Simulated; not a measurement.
# Co4Re2, PBE: a self-consistent calculation at fixed positions

Program: an electronic-structure code (development build), plane waves with its own PAW datasets. The cell is a known structure type with other elements put in, then strained and with its atoms displaced. It was generated, and needn't be a real material.

## Input

Lengths are in Å, energies in eV and positions fractional. Keys for the starting density, mixing and convergence are left out.

```yaml
crystal:
  lattice:
    - [-0.008335, 3.365642, 3.361389]
    - [3.342498, 0.006562, 3.346493]
    - [3.340295, 3.348542, 0.008765]
  atoms:
    - { symbol: Co, position: [0.671377, 0.596619, 0.630964] }
    - { symbol: Co, position: [0.095934, 0.616281, 0.730732] }
    - { symbol: Co, position: [0.600815, 0.657592, 0.131493] }
    - { symbol: Co, position: [0.668329, 0.096435, 0.590008] }
    - { symbol: Re, position: [0.986436, 0.084224, 0.986288] }
    - { symbol: Re, position: [0.25543, 0.190767, 0.265469] }
kpoints:
  mp_grid: { grid: [5, 5, 5], shift: [0.5, 0.0, 0.5] }
magnetization:
  spin_polarized: false
scf:
  occupations: { method: fermi_dirac }
  lower_state_search: "off"
hamiltonian:
  pseudopotentials: { kind: paw }
  xc: pbe
basis:
  ecutwfc: 420
```

## Result

- Free energy: -42238.9969 eV per cell, -7039.8328 eV per atom (its zero depends on the PAW datasets)
- Energy extrapolated to zero smearing: -42238.8455 eV per cell
- Valence electrons: 98
- k-points at the start of the run: 63
- Spin: not polarised

Electrons near each atom are the smooth valence density's integral over a sphere (radii in Å: Co 1.39, Re 1.40). The spheres may overlap, only waves up to 11 Å⁻¹ are summed, and the values aren't ionic charges.

| Atom | Electrons |
|---|---|
| Co 1 | 17.21 |
| Co 2 | 17.47 |
| Co 3 | 17.35 |
| Co 4 | 17.31 |
| Re 5 | 13.74 |
| Re 6 | 13.65 |

Long-wave Fourier components of the smooth valence density, as its integral over the cell times exp(-iG·r), in electrons:

| h k l | d, Å | Re | Im |
|---|---|---|---|
| 1 0 0 | 3.883 | -3.41 | 15.6 |
| 1 1 1 | 3.870 | -14.1 | -10.3 |
| 0 1 0 | 3.860 | -5.57 | 6.38 |
| 0 0 1 | 3.857 | -4.36 | 12.1 |
| 1 0 1 | 3.354 | -0.38 | 1.89 |
| 1 1 0 | 3.349 | -4.48 | -7.35 |
| 0 1 1 | 3.345 | -8.23 | -5.38 |
| 2 1 1 | 2.378 | 12.9 | 6.01 |
| 1 -1 0 | 2.372 | 9.77 | 3.39 |
| 1 0 -1 | 2.369 | 14.3 | -17.8 |
| 1 2 1 | 2.365 | 7.88 | -12.0 |
| 1 1 2 | 2.365 | 5.38 | -3.16 |
| 0 1 -1 | 2.362 | 7.38 | 11.0 |
| 2 0 1 | 2.028 | 27.0 | 7.71 |

This state isn't known to be the ground state.
